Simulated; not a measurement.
# Pd2NdAl3, PBE: a self-consistent calculation at fixed positions

Program: an electronic-structure code (development build), plane waves with its own PAW datasets. The cell is a known structure type with other elements put in, at an estimated volume. It was generated, and needn't be a real material.

## Input

Lengths are in Å, energies in eV and positions fractional. Keys for the starting density, mixing and convergence are left out.

```yaml
crystal:
  lattice:
    - [2.7188839, 4.70924252, 0.0]
    - [-2.7188839, 4.70924252, 0.0]
    - [0.0, 0.0, 4.21884821]
  atoms:
    - { symbol: Pd, position: [0.3333, 0.3334, 0.0], spin: 1.0 }
    - { symbol: Pd, position: [0.6666, 0.6667, 0.0], spin: 1.0 }
    - { symbol: Nd, position: [0.0, 0.0, 0.0], spin: 3.0 }
    - { symbol: Al, position: [0.5, 0.5, 0.5], spin: 0.0 }
    - { symbol: Al, position: [0.5, 0.0, 0.5], spin: 0.0 }
    - { symbol: Al, position: [0.0, 0.5, 0.5], spin: 0.0 }
kpoints:
  mp_grid: { grid: [4, 4, 4], shift: [0.0, 0.0, 0.5] }
magnetization:
  spin_polarized: true
scf:
  occupations: { method: fermi_dirac }
hamiltonian:
  pseudopotentials: { kind: paw }
  xc: pbe
basis:
  ecutwfc: 420
```

## Result

- Free energy: -22894.0365 eV per cell, -3815.6727 eV per atom (its zero depends on the PAW datasets)
- Energy extrapolated to zero smearing: -22893.9221 eV per cell
- Valence electrons: 59
- k-points at the start of the run: 32 (the crystal's symmetry wasn't imposed)
- Spin: collinear
- Total spin moment of the cell: about 3.5 μB

Electrons near each atom are the smooth valence density's integral over a sphere (radii in Å: Pd 1.40, Nd 1.40, Al 1.40). The spheres may overlap, only waves up to 11 Å⁻¹ are summed, and the values aren't ionic charges. The spin moments are the program's own, from other spheres that don't overlap.

| Atom | Electrons | Spin moment, μB |
|---|---|---|
| Pd 1 | 17.47 | -0.01 |
| Pd 2 | 17.47 | -0.01 |
| Nd 3 | 11.54 | 3.27 |
| Al 4 | 2.29 | 0.00 |
| Al 5 | 2.29 | 0.00 |
| Al 6 | 2.29 | 0.00 |

Long-wave Fourier components of the smooth valence density, as its integral over the cell times exp(-iG·r), in electrons:

| h k l | d, Å | Re | Im |
|---|---|---|---|
| 0 1 0 | 4.709 | -6.59 | 0.00 |
| 1 0 0 | 4.709 | -6.59 | 0.00 |
| 1 1 0 | 4.709 | -6.58 | 0.00 |
| 0 0 1 | 4.219 | 33.9 | 0.00 |
| 0 1 1 | 3.142 | -4.53 | 0.00 |
| 0 1 -1 | 3.142 | -4.53 | 0.00 |
| 1 0 1 | 3.142 | -4.53 | 0.00 |
| 1 0 -1 | 3.142 | -4.53 | 0.00 |
| 1 1 1 | 3.142 | -4.52 | 0.00 |
| 1 1 -1 | 3.142 | -4.52 | 0.00 |
| 1 -1 0 | 2.719 | 26.8 | 0.01 |
| 1 2 0 | 2.719 | 26.8 | -0.01 |
| 2 1 0 | 2.719 | 26.8 | 0.01 |
| 0 2 0 | 2.355 | -4.54 | 0.01 |

This state isn't known to be the ground state. An open f shell has many self-consistent states, and a run often ends in a higher one.
